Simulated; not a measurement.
# CsBiSr2Cl6, PBE: a self-consistent calculation at fixed positions

Program: an electronic-structure code (development build), plane waves with its own PAW datasets. The cell is a known structure type with other elements put in, at an estimated volume. It was generated, and needn't be a real material.

## Input

Lengths are in Å, energies in eV and positions fractional. Keys for the starting density, mixing and convergence are left out.

```yaml
crystal:
  lattice:
    - [0.0, 5.361747, 5.361747]
    - [5.361747, 0.0, 5.361747]
    - [5.361747, 5.361747, 0.0]
  atoms:
    - { symbol: Cs, position: [0.0, 0.0, 0.0] }
    - { symbol: Bi, position: [0.5, 0.5, 0.5] }
    - { symbol: Sr, position: [0.25, 0.25, 0.25] }
    - { symbol: Sr, position: [0.75, 0.75, 0.75] }
    - { symbol: Cl, position: [0.7477, 0.2523, 0.2523] }
    - { symbol: Cl, position: [0.2523, 0.7477, 0.2523] }
    - { symbol: Cl, position: [0.2523, 0.7477, 0.7477] }
    - { symbol: Cl, position: [0.7477, 0.2523, 0.7477] }
    - { symbol: Cl, position: [0.2523, 0.2523, 0.7477] }
    - { symbol: Cl, position: [0.7477, 0.7477, 0.2523] }
kpoints:
  mp_grid: { grid: [3, 3, 3], shift: [0.0, 0.0, 0.0] }
magnetization:
  spin_polarized: false
scf:
  occupations: { method: fermi_dirac }
  lower_state_search: "off"
hamiltonian:
  pseudopotentials: { kind: paw }
  xc: pbe
basis:
  ecutwfc: 420
```

## Result

- Free energy: -31641.3320 eV per cell, -3164.1332 eV per atom (its zero depends on the PAW datasets)
- Energy extrapolated to zero smearing: -31641.2351 eV per cell
- Valence electrons: 86
- k-points at the start of the run: 4
- Spin: not polarised

Electrons near each atom are the smooth valence density's integral over a sphere (radii in Å: Cs 1.40, Bi 1.40, Sr 1.40, Cl 1.28). The spheres may overlap, only waves up to 11 Å⁻¹ are summed, and the values aren't ionic charges.

| Atom | Electrons |
|---|---|
| Cs 1 | 6.99 |
| Bi 2 | 12.71 |
| Sr 3 | 7.87 |
| Sr 4 | 7.87 |
| Cl 5 | 6.26 |
| Cl 6 | 6.26 |
| Cl 7 | 6.26 |
| Cl 8 | 6.26 |
| Cl 9 | 6.26 |
| Cl 10 | 6.26 |

Long-wave Fourier components of the smooth valence density, as its integral over the cell times exp(-iG·r), in electrons:

| h k l | d, Å | Re | Im |
|---|---|---|---|
| 0 0 1 | 6.191 | -6.15 | 0.00 |
| 0 1 0 | 6.191 | -6.15 | 0.00 |
| 1 0 0 | 6.191 | -6.15 | 0.00 |
| 1 1 1 | 6.191 | -6.15 | 0.00 |
| 0 1 1 | 5.362 | 14.9 | 0.00 |
| 1 0 1 | 5.362 | 14.9 | 0.00 |
| 1 1 0 | 5.362 | 14.9 | 0.00 |
| 0 1 -1 | 3.791 | 16.3 | 0.00 |
| 1 0 -1 | 3.791 | 16.3 | 0.00 |
| 1 1 2 | 3.791 | 16.3 | 0.00 |
| 1 2 1 | 3.791 | 16.3 | 0.00 |
| 1 -1 0 | 3.791 | 16.3 | 0.00 |
| 2 1 1 | 3.791 | 16.3 | 0.00 |
| 0 1 2 | 3.233 | -4.82 | 0.00 |

This state isn't known to be the ground state.
